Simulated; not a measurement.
# Sn12Ir4, r2SCAN: a self-consistent calculation at fixed positions

Program: an electronic-structure code (development build), plane waves with its own PAW datasets. The cell is a known structure type with other elements put in, at an estimated volume. It was generated, and needn't be a real material.

## Input

Lengths are in Å, energies in eV and positions fractional. Keys for the starting density, mixing and convergence are left out.

```yaml
crystal:
  lattice:
    - [-3.422492, 4.830884, 0.0]
    - [3.422492, 0.0, 10.252703]
    - [3.422492, 4.830884, 0.0]
  atoms:
    - { symbol: Sn, position: [0.2784, 0.0746, 0.4476] }
    - { symbol: Sn, position: [0.7962, 0.0746, 0.9778] }
    - { symbol: Sn, position: [0.9778, 0.4254, 0.7962] }
    - { symbol: Sn, position: [0.4476, 0.4254, 0.2784] }
    - { symbol: Sn, position: [0.7216, 0.9254, 0.5524] }
    - { symbol: Sn, position: [0.2038, 0.9254, 0.0222] }
    - { symbol: Sn, position: [0.0222, 0.5746, 0.2038] }
    - { symbol: Sn, position: [0.5524, 0.5746, 0.7216] }
    - { symbol: Ir, position: [0.04164, 0.08328, 0.20836] }
    - { symbol: Ir, position: [0.20836, 0.41672, 0.04164] }
    - { symbol: Ir, position: [0.95836, 0.91672, 0.79164] }
    - { symbol: Ir, position: [0.79164, 0.58328, 0.95836] }
    - { symbol: Sn, position: [0.3445, 0.25, 0.9055] }
    - { symbol: Sn, position: [0.9055, 0.25, 0.3445] }
    - { symbol: Sn, position: [0.6555, 0.75, 0.0945] }
    - { symbol: Sn, position: [0.0945, 0.75, 0.6555] }
kpoints:
  mp_grid: { grid: [4, 2, 4], shift: [0.0, 0.5, 0.0] }
magnetization:
  spin_polarized: false
scf:
  occupations: { method: fermi_dirac }
  lower_state_search: "off"
hamiltonian:
  pseudopotentials: { kind: paw }
  xc: r2scan
basis:
  ecutwfc: 500
```

## Result

- Free energy: -120234.5784 eV per cell, -7514.6611 eV per atom (its zero depends on the PAW datasets)
- Energy extrapolated to zero smearing: -120234.4344 eV per cell
- Valence electrons: 236
- k-points at the start of the run: 10
- Spin: not polarised

Electrons near each atom are the smooth valence density's integral over a sphere (radii in Å: Sn 1.40, Ir 1.40). The spheres may overlap, only waves up to 11 Å⁻¹ are summed, and the values aren't ionic charges.

| Atom | Electrons |
|---|---|
| Sn 1 | 12.71 |
| Sn 2 | 12.71 |
| Sn 3 | 12.71 |
| Sn 4 | 12.71 |
| Sn 5 | 12.71 |
| Sn 6 | 12.71 |
| Sn 7 | 12.71 |
| Sn 8 | 12.71 |
| Ir 9 | 17.46 |
| Ir 10 | 17.46 |
| Ir 11 | 17.46 |
| Ir 12 | 17.46 |
| Sn 13 | 12.85 |
| Sn 14 | 12.85 |
| Sn 15 | 12.85 |
| Sn 16 | 12.85 |

Long-wave Fourier components of the smooth valence density, as its integral over the cell times exp(-iG·r), in electrons:

| h k l | d, Å | Re | Im |
|---|---|---|---|
| 0 0 1 | 5.389 | 44.7 | 0.00 |
| 0 1 1 | 5.389 | -44.7 | 0.00 |
| 1 0 0 | 5.389 | 44.7 | 0.00 |
| 1 -1 0 | 5.389 | 44.7 | 0.00 |
| 0 2 0 | 5.126 | 36.4 | 0.00 |
| 1 1 1 | 4.370 | -30.9 | 0.00 |
| 1 -1 1 | 4.370 | 30.9 | 0.00 |
| 0 1 -1 | 4.325 | 6.39 | 0.00 |
| 0 2 1 | 4.325 | -6.39 | 0.00 |
| 1 1 0 | 4.325 | -6.39 | 0.00 |
| 1 -2 0 | 4.325 | -6.39 | 0.00 |
| 0 2 -1 | 3.306 | 26.4 | 0.00 |
| 0 3 1 | 3.306 | -26.4 | 0.00 |
| 1 2 0 | 3.306 | 26.4 | 0.00 |

This state isn't known to be the ground state.
